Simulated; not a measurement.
# Li2PbCd, a composed functional: a self-consistent calculation at fixed positions

Program: an electronic-structure code (development build), plane waves with its own PAW datasets. The cell is strained, with displaced atoms. It was generated, and needn't be a real material.

## Input

Lengths are in Å, energies in eV and positions fractional. Keys for the starting density, mixing and convergence are left out.

```yaml
crystal:
  lattice:
    - [-0.004017, 3.507991, 3.524337]
    - [3.497789, -0.004643, 3.524962]
    - [3.507434, 3.518262, -0.014288]
  atoms:
    - { symbol: Li, position: [0.33799, 0.194268, 0.248303] }
    - { symbol: Pb, position: [0.96124, 0.040828, 0.958055] }
    - { symbol: Cd, position: [0.820973, 0.712754, 0.732676] }
    - { symbol: Li, position: [0.557599, 0.542489, 0.430627] }
kpoints:
  mp_grid: { grid: [5, 5, 5], shift: [0.5, 0.5, 0.5] }
magnetization:
  spin_polarized: false
scf:
  occupations: { method: fermi_dirac }
  lower_state_search: "off"
hamiltonian:
  pseudopotentials: { kind: paw }
  xc:
    exchange: { pbe: { weight: 1.0, kappa: 0.889, mu: 0.2151 } }
    correlation: lyp
basis:
  ecutwfc: 420
```

## Result

- Free energy: -20545.2587 eV per cell, -5136.3147 eV per atom (its zero depends on the PAW datasets)
- Energy extrapolated to zero smearing: -20545.2462 eV per cell
- Valence electrons: 40
- k-points at the start of the run: 63
- Spin: not polarised

Electrons near each atom are the smooth valence density's integral over a sphere (radii in Å: Li 1.40, Pb 1.40, Cd 1.40). The spheres may overlap, only waves up to 11 Å⁻¹ are summed, and the values aren't ionic charges.

| Atom | Electrons |
|---|---|
| Li 1 | 2.63 |
| Pb 2 | 12.19 |
| Cd 3 | 18.79 |
| Li 4 | 2.50 |

Long-wave Fourier components of the smooth valence density, as its integral over the cell times exp(-iG·r), in electrons:

| h k l | d, Å | Re | Im |
|---|---|---|---|
| 0 0 1 | 4.074 | 5.81 | 15.3 |
| 0 1 0 | 4.060 | 4.50 | 11.5 |
| 1 0 0 | 4.059 | 13.1 | 15.6 |
| 1 1 1 | 4.053 | 6.17 | -10.8 |
| 1 1 0 | 3.532 | -6.11 | 2.22 |
| 1 0 1 | 3.515 | -6.07 | 10.3 |
| 0 1 1 | 3.505 | -5.12 | -5.29 |
| 0 1 -1 | 2.497 | 19.5 | -1.99 |
| 1 0 -1 | 2.493 | 18.2 | -8.30 |
| 2 1 1 | 2.486 | 17.7 | -5.28 |
| 1 1 2 | 2.484 | 20.0 | 3.05 |
| 1 2 1 | 2.483 | 20.5 | 1.00 |
| 1 -1 0 | 2.480 | 16.8 | -5.94 |
| 1 1 -1 | 2.132 | 6.54 | 8.01 |

This state isn't known to be the ground state.
